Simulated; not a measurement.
# Sb2PrRh2, r2SCAN: a self-consistent calculation at fixed positions

Program: an electronic-structure code (development build), plane waves with its own PAW datasets. The cell is a known structure type with other elements put in, at an estimated volume. It was generated, and needn't be a real material.

## Input

Lengths are in Å, energies in eV and positions fractional. Keys for the starting density, mixing and convergence are left out.

```yaml
crystal:
  lattice:
    - [0.0, 4.430683, 0.0]
    - [4.430683, 0.0, 0.0]
    - [2.215341, 2.215341, -5.024214]
  atoms:
    - { symbol: Sb, position: [0.375, 0.375, 0.25] }
    - { symbol: Sb, position: [0.625, 0.625, 0.75] }
    - { symbol: Pr, position: [0.0, 0.0, 0.0] }
    - { symbol: Rh, position: [0.75, 0.25, 0.5] }
    - { symbol: Rh, position: [0.25, 0.75, 0.5] }
kpoints:
  mp_grid: { grid: [5, 5, 4], shift: [0.5, 0.5, 0.5] }
magnetization:
  spin_polarized: false
scf:
  occupations: { method: fermi_dirac }
  lower_state_search: standard
hamiltonian:
  pseudopotentials: { kind: paw }
  xc: r2scan
basis:
  ecutwfc: 500
```

## Result

- Free energy: -32779.4535 eV per cell, -6555.8907 eV per atom (its zero depends on the PAW datasets)
- Energy extrapolated to zero smearing: -32779.2741 eV per cell
- Valence electrons: 77
- k-points at the start of the run: 30
- Spin: not polarised

Electrons near each atom are the smooth valence density's integral over a sphere (radii in Å: Sb 1.40, Pr 1.40, Rh 1.40). The spheres may overlap, only waves up to 11 Å⁻¹ are summed, and the values aren't ionic charges.

| Atom | Electrons |
|---|---|
| Sb 1 | 13.60 |
| Sb 2 | 13.60 |
| Pr 3 | 10.39 |
| Rh 4 | 16.57 |
| Rh 5 | 16.57 |

Long-wave Fourier components of the smooth valence density, as its integral over the cell times exp(-iG·r), in electrons:

| h k l | d, Å | Re | Im |
|---|---|---|---|
| 0 0 1 | 5.024 | -19.4 | 0.00 |
| 0 1 0 | 4.054 | -7.59 | 0.00 |
| 0 1 1 | 4.054 | -7.59 | 0.00 |
| 1 0 0 | 4.054 | -7.59 | 0.00 |
| 1 0 1 | 4.054 | -7.59 | 0.00 |
| 1 1 1 | 3.133 | 1.87 | 0.00 |
| 1 -1 0 | 3.133 | 1.87 | 0.00 |
| 0 1 2 | 2.672 | 15.9 | 0.00 |
| 0 1 -1 | 2.672 | 15.9 | 0.00 |
| 1 0 2 | 2.672 | 15.9 | 0.00 |
| 1 0 -1 | 2.672 | 15.9 | 0.00 |
| 1 1 0 | 2.659 | 23.8 | 0.00 |
| 1 1 2 | 2.659 | 23.8 | 0.00 |
| 1 -1 1 | 2.659 | 23.8 | 0.00 |

This state isn't known to be the ground state.
